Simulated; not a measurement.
# Pt3Mg3Nd3, r2SCAN: a self-consistent calculation at fixed positions

Program: an electronic-structure code (development build), plane waves with its own PAW datasets. The cell matches entry 7222780 of the Crystallography Open Database, at 1.019 times its volume per atom.

## Input

Lengths are in Å, energies in eV and positions fractional. Keys for the starting density, mixing and convergence are left out.

```yaml
crystal:
  lattice:
    - [7.535801, 0.0, 0.0]
    - [-3.767901, 6.526197, 0.0]
    - [0.0, 0.0, 4.14147]
  atoms:
    - { symbol: Pt, position: [0.3333, 0.6667, 0.5] }
    - { symbol: Pt, position: [0.6667, 0.3333, 0.5] }
    - { symbol: Mg, position: [0.2414, 0.0, 0.5] }
    - { symbol: Mg, position: [0.7586, 0.7586, 0.5] }
    - { symbol: Mg, position: [0.0, 0.2414, 0.5] }
    - { symbol: Pt, position: [0.0, 0.0, 0.0] }
    - { symbol: Nd, position: [0.58663, 0.0, 0.0] }
    - { symbol: Nd, position: [0.41337, 0.41337, 0.0] }
    - { symbol: Nd, position: [0.0, 0.58663, 0.0] }
kpoints:
  mp_grid: { grid: [3, 3, 4], shift: [0.0, 0.0, 0.5] }
magnetization:
  spin_polarized: false
scf:
  occupations: { method: fermi_dirac }
  lower_state_search: standard
hamiltonian:
  pseudopotentials: { kind: paw }
  xc: r2scan
basis:
  ecutwfc: 500
```

## Result

- Free energy: -65425.3773 eV per cell, -7269.4864 eV per atom (its zero depends on the PAW datasets)
- Energy extrapolated to zero smearing: -65424.8270 eV per cell
- Valence electrons: 126
- k-points at the start of the run: 18 (the crystal's symmetry wasn't imposed)
- Spin: not polarised

Electrons near each atom are the smooth valence density's integral over a sphere (radii in Å: Pt 1.40, Mg 1.40, Nd 1.40). The spheres may overlap, only waves up to 11 Å⁻¹ are summed, and the values aren't ionic charges.

| Atom | Electrons |
|---|---|
| Pt 1 | 17.03 |
| Pt 2 | 17.03 |
| Mg 3 | 9.05 |
| Mg 4 | 9.05 |
| Mg 5 | 9.05 |
| Pt 6 | 17.08 |
| Nd 7 | 11.52 |
| Nd 8 | 11.52 |
| Nd 9 | 11.52 |

Long-wave Fourier components of the smooth valence density, as its integral over the cell times exp(-iG·r), in electrons:

| h k l | d, Å | Re | Im |
|---|---|---|---|
| 0 1 0 | 6.526 | 1.85 | 0.00 |
| 1 -1 0 | 6.526 | 1.83 | 0.00 |
| 1 0 0 | 6.526 | 1.85 | 0.00 |
| 0 0 1 | 4.141 | -11.0 | 0.00 |
| 1 -2 0 | 3.768 | 21.8 | 1.24 |
| 1 1 0 | 3.768 | 21.8 | 1.24 |
| 2 -1 0 | 3.768 | 21.8 | -1.24 |
| 0 1 1 | 3.497 | 10.9 | 0.00 |
| 0 1 -1 | 3.497 | 10.9 | 0.00 |
| 1 -1 1 | 3.497 | 11.0 | 0.00 |
| 1 -1 -1 | 3.497 | 11.0 | 0.00 |
| 1 0 1 | 3.497 | 10.9 | -0.01 |
| 1 0 -1 | 3.497 | 10.9 | 0.01 |
| 0 2 0 | 3.263 | 6.64 | 0.00 |

This state isn't known to be the ground state.
